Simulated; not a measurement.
# OsMgBa2O6, PBEsol +U with spin-orbit coupling: a self-consistent calculation at fixed positions

Program: an electronic-structure code (development build), plane waves with its own PAW datasets. The cell is a known structure type with other elements put in, at an estimated volume. It was generated, and needn't be a real material.

## Input

Lengths are in Å, energies in eV and positions fractional. Keys for the starting density, mixing and convergence are left out.

```yaml
crystal:
  lattice:
    - [0.0, 4.03705469, 4.03705469]
    - [4.03705469, 0.0, 4.03705469]
    - [4.03705469, 4.03705469, 0.0]
  atoms:
    - { symbol: Os, position: [0.0, 0.0, 0.0] }
    - { symbol: Mg, position: [0.5, 0.5, 0.5] }
    - { symbol: Ba, position: [0.25, 0.25, 0.25] }
    - { symbol: Ba, position: [0.75, 0.75, 0.75] }
    - { symbol: O, position: [0.760090606, 0.239909394, 0.239909394] }
    - { symbol: O, position: [0.239909394, 0.760090606, 0.760090606] }
    - { symbol: O, position: [0.239909394, 0.760090606, 0.239909394] }
    - { symbol: O, position: [0.760090606, 0.239909394, 0.760090606] }
    - { symbol: O, position: [0.239909394, 0.239909394, 0.760090606] }
    - { symbol: O, position: [0.760090606, 0.760090606, 0.239909394] }
kpoints:
  mp_grid: { grid: [4, 4, 4], shift: [0.0, 0.0, 0.0] }
magnetization:
  noncollinear: true
  spin_orbit: true
scf:
  occupations: { method: fermi_dirac }
hamiltonian:
  pseudopotentials: { kind: paw_fr }
  xc: pbesol
  hubbard:
    projectors: all-electron-ortho-atomic
    sites: [{ species: Os, l: d, u_eff: 2.27 }]
basis:
  ecutwfc: 420
```

## Result

- Free energy: -28296.9166 eV per cell, -2829.6917 eV per atom (its zero depends on the PAW datasets)
- Energy extrapolated to zero smearing: -28296.8308 eV per cell
- Valence electrons: 82
- k-points at the start of the run: 8
- Spin: spinor wavefunctions, with every site's spin moment under 0.01 μB

Electrons near each atom are the smooth valence density's integral over a sphere (radii in Å: Os 1.40, Mg 1.40, Ba 1.40, O 0.95). The spheres may overlap, only waves up to 11 Å⁻¹ are summed, and the values aren't ionic charges.

| Atom | Electrons |
|---|---|
| Os 1 | 15.74 |
| Mg 2 | 9.55 |
| Ba 3 | 7.40 |
| Ba 4 | 7.40 |
| O 5 | 5.69 |
| O 6 | 5.69 |
| O 7 | 5.69 |
| O 8 | 5.69 |
| O 9 | 5.69 |
| O 10 | 5.69 |

Eigenvalues of the Hubbard occupation matrices (spin and orbital together):

- Os 1 5d: 0.45 0.45 0.45 0.45 0.46 0.46 0.77 0.77 0.77 0.77

Long-wave Fourier components of the smooth valence density, as its integral over the cell times exp(-iG·r), in electrons:

| h k l | d, Å | Re | Im |
|---|---|---|---|
| 0 0 1 | 4.662 | 5.83 | 0.00 |
| 0 1 0 | 4.662 | 5.83 | 0.00 |
| 1 0 0 | 4.662 | 5.83 | 0.00 |
| 1 1 1 | 4.662 | 5.83 | 0.00 |
| 0 1 1 | 4.037 | 18.9 | 0.00 |
| 1 0 1 | 4.037 | 18.9 | 0.00 |
| 1 1 0 | 4.037 | 18.9 | 0.00 |
| 1 2 1 | 2.855 | 13.0 | 0.00 |
| 2 1 1 | 2.855 | 13.0 | 0.00 |
| 0 1 -1 | 2.855 | 13.0 | 0.00 |
| 1 0 -1 | 2.855 | 13.0 | 0.00 |
| 1 1 2 | 2.855 | 13.0 | 0.00 |
| 1 -1 0 | 2.855 | 13.0 | 0.00 |
| 0 1 2 | 2.434 | 0.03 | 0.00 |

A later search on this cell and these settings reached a state 10 meV per atom lower, so the state above isn't the ground state.
